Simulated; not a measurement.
# BaSnAg2S4, PBE0: a self-consistent calculation at fixed positions

Program: an electronic-structure code (development build), plane waves with its own PAW datasets. The cell is strained, with displaced atoms. It was generated, and needn't be a real material.

## Input

Lengths are in Å, energies in eV and positions fractional. Keys for the starting density, mixing and convergence are left out.

```yaml
crystal:
  lattice:
    - [-3.63734, 3.579002, 3.191946]
    - [3.660659, -3.766957, 3.438784]
    - [3.816821, 3.924547, -3.414536]
  atoms:
    - { symbol: Ba, position: [0.005848, 0.00678, 0.956118] }
    - { symbol: Sn, position: [0.496246, 0.981837, 0.510147] }
    - { symbol: Ag, position: [0.221371, 0.541563, 0.702959] }
    - { symbol: Ag, position: [0.823187, 0.496075, 0.264722] }
    - { symbol: S, position: [0.465336, 0.371439, 0.485002] }
    - { symbol: S, position: [0.880366, 0.007038, 0.478098] }
    - { symbol: S, position: [0.43733, 0.977591, 0.834958] }
    - { symbol: S, position: [0.178162, 0.652365, 0.140581] }
kpoints:
  mp_grid: { grid: [2, 2, 2], shift: [0, 0, 0] }
magnetization:
  spin_polarized: false
scf:
  occupations: { method: fermi_dirac }
hamiltonian:
  pseudopotentials: { kind: paw }
  xc: pbe0
basis:
  ecutwfc: 420
```

## Result

The hybrid ran on the mesh above. Its free energy and density were then corrected to a 4×4×4 mesh, by adding the change that a PBE run showed between the two meshes.

- Free energy: -30783.0941 eV per cell, -3847.8868 eV per atom (its zero depends on the PAW datasets)
- Valence electrons: 86
- k-points at the start of the run: 8
- Spin: not polarised

Electrons near each atom are the smooth valence density's integral over a sphere (radii in Å: Ba 1.40, Sn 1.40, Ag 1.40, S 1.32). The spheres may overlap, only waves up to 11 Å⁻¹ are summed, and the values aren't ionic charges.

| Atom | Electrons |
|---|---|
| Ba 1 | 7.38 |
| Sn 2 | 12.70 |
| Ag 3 | 18.21 |
| Ag 4 | 17.98 |
| S 5 | 5.32 |
| S 6 | 5.41 |
| S 7 | 5.68 |
| S 8 | 5.59 |

Long-wave Fourier components of the smooth valence density, as the integral over the cell of the density times exp(-iG·r), in electrons:

| h k l | d, Å | Re | Im |
|---|---|---|---|
| 0 0 1 | 5.413 | -15.2 | 1.20 |
| 1 -1 0 | 5.173 | -21.0 | 1.66 |
| 0 1 -1 | 5.111 | 3.03 | -5.75 |
| 0 1 0 | 4.977 | -11.2 | 5.61 |
| 1 0 -1 | 4.934 | -12.5 | 6.21 |
| 1 0 0 | 4.823 | 2.10 | -5.50 |
| 1 -1 1 | 3.744 | -16.9 | -3.40 |
| 1 -1 -1 | 3.736 | 30.7 | -4.76 |
| 1 1 -1 | 3.311 | 29.3 | -9.01 |
| 0 1 -2 | 3.094 | 29.6 | -14.3 |
| 1 0 -2 | 3.051 | -1.30 | 2.00 |
| 1 -2 1 | 3.012 | 29.2 | -5.09 |
| 0 1 1 | 3.006 | -2.70 | 7.39 |
| 1 -2 0 | 2.982 | 10.4 | 9.51 |

This state isn't known to be the ground state.
